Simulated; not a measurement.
# Br4Nd4H4, PBE: a self-consistent calculation at fixed positions

Program: an electronic-structure code (development build), plane waves with its own PAW datasets. The cell is a known structure type with other elements put in, at an estimated volume. It was generated, and needn't be a real material.

## Input

Lengths are in Å, energies in eV and positions fractional. Keys for the starting density, mixing and convergence are left out.

```yaml
crystal:
  lattice:
    - [4.35510273, 0.0, 7.10154624]
    - [0.0, 4.35510273, 0.0]
    - [4.35510273, 0.0, -7.10154624]
  atoms:
    - { symbol: Br, position: [0.4528, 0.25, 0.7972] }
    - { symbol: Br, position: [0.9528, 0.25, 0.2972] }
    - { symbol: Br, position: [0.0472, 0.75, 0.7028] }
    - { symbol: Br, position: [0.5472, 0.75, 0.2028] }
    - { symbol: Nd, position: [0.223, 0.25, 0.027], spin: 3.0 }
    - { symbol: Nd, position: [0.723, 0.25, 0.527], spin: 3.0 }
    - { symbol: Nd, position: [0.277, 0.75, 0.473], spin: 3.0 }
    - { symbol: Nd, position: [0.777, 0.75, 0.973], spin: 3.0 }
    - { symbol: H, position: [0.375, 0.25, 0.375] }
    - { symbol: H, position: [0.875, 0.25, 0.875] }
    - { symbol: H, position: [0.125, 0.75, 0.125] }
    - { symbol: H, position: [0.625, 0.75, 0.625] }
kpoints:
  mp_grid: { grid: [3, 4, 3], shift: [0.5, 0.5, 0.5] }
magnetization:
  spin_polarized: true
scf:
  occupations: { method: fermi_dirac }
hamiltonian:
  pseudopotentials: { kind: paw }
  xc: pbe
basis:
  ecutwfc: 420
```

## Result

- Free energy: -40534.8615 eV per cell, -3377.9051 eV per atom (its zero depends on the PAW datasets)
- Energy extrapolated to zero smearing: -40534.6869 eV per cell
- Valence electrons: 88
- k-points at the start of the run: 18 (the crystal's symmetry wasn't imposed)
- Spin: collinear
- Total spin moment of the cell: about 15.9 μB

Electrons near each atom are the smooth valence density's integral over a sphere (radii in Å: Br 1.40, Nd 1.40, H 0.66). The spheres may overlap, only waves up to 11 Å⁻¹ are summed, and the values aren't ionic charges. The spin moments are the program's own, from other spheres that don't overlap.

| Atom | Electrons | Spin moment, μB |
|---|---|---|
| Br 1 | 6.11 | 0.00 |
| Br 2 | 6.11 | 0.00 |
| Br 3 | 6.11 | 0.00 |
| Br 4 | 6.11 | 0.00 |
| Nd 5 | 11.54 | 3.58 |
| Nd 6 | 11.54 | 3.58 |
| Nd 7 | 11.54 | 3.58 |
| Nd 8 | 11.54 | 3.58 |
| H 9 | 0.63 | 0.01 |
| H 10 | 0.63 | 0.01 |
| H 11 | 0.63 | 0.01 |
| H 12 | 0.63 | 0.01 |

Long-wave Fourier components of the smooth valence density, as the integral over the cell of the density times exp(-iG·r), in electrons:

| h k l | d, Å | Re | Im |
|---|---|---|---|
| 1 0 -1 | 7.101 | 6.45 | 0.00 |
| 2 0 0 | 3.713 | -18.2 | 0.08 |
| 0 0 2 | 3.713 | 18.2 | -0.08 |
| 1 1 -1 | 3.713 | -18.2 | 0.00 |
| 1 -1 -1 | 3.713 | 18.2 | 0.00 |
| 2 0 -2 | 3.551 | -27.0 | 0.00 |
| 1 1 1 | 3.079 | -36.4 | 0.08 |
| 1 -1 1 | 3.079 | 36.4 | -0.08 |
| 0 1 2 | 2.825 | 0.47 | 0.01 |
| 0 1 -2 | 2.825 | -0.47 | 0.01 |
| 2 1 0 | 2.825 | 0.47 | 0.01 |
| 2 -1 0 | 2.825 | -0.47 | -0.01 |
| 2 1 -2 | 2.752 | -24.0 | 0.00 |
| 2 -1 -2 | 2.752 | 24.0 | 0.00 |

This state isn't known to be the ground state. An open f shell has many self-consistent states, and a run often ends in a higher one.
